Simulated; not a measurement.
# YbC, PBE0: a self-consistent calculation at fixed positions

Program: an electronic-structure code (development build), plane waves with its own PAW datasets. The cell is a crystal's, with a point defect. It was generated, and needn't be a real material.

## Input

Lengths are in Å, energies in eV and positions fractional. Keys for the starting density, mixing and convergence are left out.

```yaml
crystal:
  lattice:
    - [-6.0e-05, 3.500726, -0.00145]
    - [3.501208, -6.0e-05, 0.001456]
    - [1.749349, 1.751553, -2.944012]
  atoms:
    - { symbol: Yb, position: [0.924937, 0.021191, 0.0422] }
    - { symbol: C, position: [0.614597, 0.560719, 0.804327] }
kpoints:
  mp_grid: { grid: [4, 4, 4], shift: [0, 0, 0] }
magnetization:
  spin_polarized: false
scf:
  occupations: { method: fermi_dirac }
hamiltonian:
  pseudopotentials: { kind: paw }
  xc: pbe0
basis:
  ecutwfc: 420
```

## Result

The hybrid ran on the mesh above. Its free energy and density were then corrected to a 6×6×6 mesh, by adding the change that a PBE run showed between the two meshes.

- Free energy: -14039.8127 eV per cell, -7019.9063 eV per atom (its zero depends on the PAW datasets)
- Valence electrons: 28
- k-points at the start of the run: 36
- Spin: not polarised

Electrons near each atom are the smooth valence density's integral over a sphere (radii in Å: Yb 1.40, C 1.06). The spheres may overlap, only waves up to 11 Å⁻¹ are summed, and the values aren't ionic charges.

| Atom | Electrons |
|---|---|
| Yb 1 | 22.25 |
| C 2 | 3.49 |

Long-wave Fourier components of the smooth valence density, as its integral over the cell times exp(-iG·r), in electrons:

| h k l | d, Å | Re | Im |
|---|---|---|---|
| 0 1 0 | 3.010 | 14.2 | -1.33 |
| 1 0 1 | 3.010 | 14.1 | 2.24 |
| 0 1 1 | 3.008 | 13.6 | -8.22 |
| 1 0 0 | 3.008 | 12.9 | 9.09 |
| 0 0 1 | 2.944 | 16.5 | -2.04 |
| 1 -1 0 | 2.476 | 13.6 | 7.55 |
| 1 1 1 | 2.475 | 16.2 | 1.29 |
| 1 -1 1 | 1.896 | 11.2 | 4.35 |
| 1 1 0 | 1.895 | 11.0 | 2.95 |
| 1 1 2 | 1.895 | 11.2 | -1.27 |
| 1 -1 -1 | 1.894 | 7.21 | 7.59 |
| 0 2 1 | 1.751 | 9.40 | -4.78 |
| 2 0 1 | 1.750 | 8.60 | 6.18 |
| 0 1 -1 | 1.713 | 9.81 | 1.90 |

This state isn't known to be the ground state.
